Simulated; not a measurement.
# Se4Pt2S, PBE: a self-consistent calculation at fixed positions

Program: an electronic-structure code (development build), plane waves with its own PAW datasets. The cell is a crystal's, with a point defect. It was generated, and needn't be a real material.

## Input

Lengths are in Å, energies in eV and positions fractional. Keys for the starting density, mixing and convergence are left out.

```yaml
crystal:
  lattice:
    - [3.92123, -0.299946, -5.460598]
    - [-1.984241, 3.348202, 0.174957]
    - [3.965891, 0.271167, 5.493689]
  atoms:
    - { symbol: Se, position: [0.020182, 0.668755, 0.273619] }
    - { symbol: Se, position: [0.519078, 0.671909, 0.801796] }
    - { symbol: Se, position: [0.467116, 0.360133, 0.180265] }
    - { symbol: Se, position: [0.996188, 0.35871, 0.740219] }
    - { symbol: Pt, position: [0.994613, 0.98485, 0.001217] }
    - { symbol: Pt, position: [0.513409, 0.983106, 0.510759] }
    - { symbol: S, position: [0.193782, 0.97423, 0.732298] }
kpoints:
  mp_grid: { grid: [3, 5, 3], shift: [0.5, 0.5, 0.5] }
magnetization:
  spin_polarized: false
scf:
  occupations: { method: fermi_dirac }
  lower_state_search: "off"
hamiltonian:
  pseudopotentials: { kind: paw }
  xc: pbe
basis:
  ecutwfc: 420
```

## Result

- Free energy: -47822.3419 eV per cell, -6831.7631 eV per atom (its zero depends on the PAW datasets)
- Energy extrapolated to zero smearing: -47822.2724 eV per cell
- Valence electrons: 106
- k-points at the start of the run: 23
- Spin: not polarised

Electrons near each atom are the smooth valence density's integral over a sphere (radii in Å: Se 1.40, Pt 1.40, S 1.32). The spheres may overlap, only waves up to 11 Å⁻¹ are summed, and the values aren't ionic charges.

| Atom | Electrons |
|---|---|
| Se 1 | 14.92 |
| Se 2 | 14.91 |
| Se 3 | 14.81 |
| Se 4 | 15.22 |
| Pt 5 | 17.04 |
| Pt 6 | 16.74 |
| S 7 | 5.44 |

Long-wave Fourier components of the smooth valence density, as its integral over the cell times exp(-iG·r), in electrons:

| h k l | d, Å | Re | Im |
|---|---|---|---|
| 0 0 1 | 5.912 | 7.09 | 6.28 |
| 1 0 0 | 5.593 | 1.85 | -5.15 |
| 1 0 -1 | 5.453 | 19.2 | -0.60 |
| 1 -1 0 | 3.763 | 2.20 | 0.15 |
| 0 1 -1 | 3.557 | -4.63 | -5.41 |
| 1 -1 1 | 3.404 | 0.34 | -4.78 |
| 1 0 1 | 3.380 | 10.3 | -0.98 |
| 0 1 0 | 3.327 | 0.81 | 5.29 |
| 1 0 -2 | 3.288 | -4.19 | 0.71 |
| 2 0 -1 | 3.122 | 0.76 | 4.15 |
| 1 -1 -1 | 2.985 | 57.0 | 1.06 |
| 0 0 2 | 2.956 | -17.4 | -2.10 |
| 2 -1 0 | 2.951 | -12.4 | -7.43 |
| 0 1 -2 | 2.829 | 52.6 | -0.51 |

This state isn't known to be the ground state.
